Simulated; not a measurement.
# PbF3Cs, r2SCAN: a self-consistent calculation at fixed positions

Program: an electronic-structure code (development build), plane waves with its own PAW datasets. The cell is a slab in vacuum. It was generated, and needn't be a real material.

## Input

Lengths are in Å, energies in eV and positions fractional. Keys for the starting density, mixing and convergence are left out.

```yaml
crystal:
  lattice:
    - [4.921023, 0.0, 0.0]
    - [0.25445, 4.793754, 0.0]
    - [0.0, 0.0, 17.126385]
  atoms:
    - { symbol: Pb, position: [0.987282, 0.077982, 0.187117] }
    - { symbol: F, position: [0.009768, 0.557016, 0.207817] }
    - { symbol: F, position: [0.97163, 0.029375, 0.078961] }
    - { symbol: F, position: [0.527977, 0.093212, 0.207799] }
    - { symbol: Cs, position: [0.519816, 0.523414, 0.075742] }
kpoints:
  mp_grid: { grid: [4, 4, 1], shift: [0.5, 0.0, 0.0] }
magnetization:
  spin_polarized: false
scf:
  occupations: { method: gaussian, width: 0.0118 }
  lower_state_search: "off"
hamiltonian:
  pseudopotentials: { kind: paw }
  xc: r2scan
basis:
  ecutwfc: 500
```

## Result

- Free energy: -20038.6064 eV per cell, -4007.7213 eV per atom (its zero depends on the PAW datasets)
- Energy extrapolated to zero smearing: -20038.6064 eV per cell
- Valence electrons: 44
- k-points at the start of the run: 8
- Spin: not polarised

Electrons near each atom are the smooth valence density's integral over a sphere (radii in Å: Pb 1.40, F 0.96, Cs 1.40). The spheres may overlap, only waves up to 11 Å⁻¹ are summed, and the values aren't ionic charges.

| Atom | Electrons |
|---|---|
| Pb 1 | 12.22 |
| F 2 | 6.69 |
| F 3 | 6.83 |
| F 4 | 6.69 |
| Cs 5 | 6.67 |

Long-wave Fourier components of the smooth valence density, as its integral over the cell times exp(-iG·r), in electrons:

| h k l | d, Å | Re | Im |
|---|---|---|---|
| 0 0 1 | 17.126 | 22.5 | -33.5 |
| 0 0 2 | 8.563 | -12.8 | -27.9 |
| 0 0 3 | 5.709 | -18.5 | 0.81 |
| 1 0 0 | 4.914 | 11.4 | 3.41 |
| 0 1 0 | 4.794 | 9.46 | -6.60 |
| 1 0 1 | 4.723 | 7.09 | -8.02 |
| 1 0 -1 | 4.723 | 2.52 | 12.3 |
| 0 1 1 | 4.616 | -1.72 | -10.8 |
| 0 1 -1 | 4.616 | 10.1 | 5.73 |
| 0 0 4 | 4.282 | 2.12 | 10.3 |
| 1 0 2 | 4.262 | -4.05 | -8.31 |
| 1 0 -2 | 4.262 | -8.73 | 8.03 |
| 0 1 2 | 4.183 | -9.11 | -2.89 |
| 0 1 -2 | 4.183 | -0.59 | 11.1 |

This state isn't known to be the ground state.
